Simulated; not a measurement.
# K4H4, PBE: a self-consistent calculation at fixed positions

Program: an electronic-structure code (development build), plane waves with its own PAW datasets. The cell is strained, with displaced atoms. It was generated, and needn't be a real material.

## Input

Lengths are in Å, energies in eV and positions fractional. Keys for the starting density, mixing and convergence are left out.

```yaml
crystal:
  lattice:
    - [-5.748991, -0.017004, -0.016103]
    - [0.016103, 0.026906, 5.839303]
    - [2.899551, 5.779491, 2.954609]
  atoms:
    - { symbol: K, position: [0.00252, 0.006627, 0.985863] }
    - { symbol: K, position: [0.491445, 0.511541, 0.000518] }
    - { symbol: K, position: [0.740058, 0.752282, 0.496028] }
    - { symbol: K, position: [0.238388, 0.244831, 0.496261] }
    - { symbol: H, position: [0.755456, 0.254224, 0.50762] }
    - { symbol: H, position: [0.247067, 0.738087, 0.503539] }
    - { symbol: H, position: [0.993209, 0.500009, 0.995996] }
    - { symbol: H, position: [0.499988, 0.005875, 0.006856] }
kpoints:
  mp_grid: { grid: [4, 4, 3], shift: [0.5, 0.5, 0.0] }
magnetization:
  spin_polarized: false
scf:
  occupations: { method: fermi_dirac }
  lower_state_search: "off"
hamiltonian:
  pseudopotentials: { kind: paw }
  xc: pbe
basis:
  ecutwfc: 420
```

## Result

- Free energy: -6216.1882 eV per cell, -777.0235 eV per atom (its zero depends on the PAW datasets)
- Energy extrapolated to zero smearing: -6216.1882 eV per cell
- Valence electrons: 40
- k-points at the start of the run: 24
- Spin: not polarised

Electrons near each atom are the smooth valence density's integral over a sphere (radii in Å: K 1.40, H 0.66). The spheres may overlap, only waves up to 11 Å⁻¹ are summed, and the values aren't ionic charges.

| Atom | Electrons |
|---|---|
| K 1 | 7.82 |
| K 2 | 7.82 |
| K 3 | 7.82 |
| K 4 | 7.82 |
| H 5 | 0.60 |
| H 6 | 0.60 |
| H 7 | 0.60 |
| H 8 | 0.60 |

Long-wave Fourier components of the smooth valence density, as its integral over the cell times exp(-iG·r), in electrons:

| h k l | d, Å | Re | Im |
|---|---|---|---|
| 0 0 1 | 5.757 | -0.02 | 0.33 |
| 0 1 1 | 5.227 | -0.16 | 0.73 |
| 0 1 0 | 5.188 | 0.22 | 0.18 |
| 1 0 -1 | 5.155 | -0.14 | -1.17 |
| 1 0 0 | 5.131 | 0.14 | -0.43 |
| 1 -1 -1 | 4.108 | -0.05 | -0.11 |
| 1 1 0 | 4.085 | 0.03 | -1.41 |
| 1 -1 -2 | 3.361 | 18.4 | -0.17 |
| 1 1 1 | 3.335 | 18.3 | 1.21 |
| 1 1 -1 | 3.328 | 18.3 | -0.42 |
| 1 -1 0 | 3.327 | 18.3 | 1.46 |
| 0 1 2 | 3.221 | 0.07 | 1.02 |
| 1 0 -2 | 3.201 | -0.01 | -1.43 |
| 0 1 -1 | 3.194 | -0.23 | -0.28 |

This state isn't known to be the ground state.
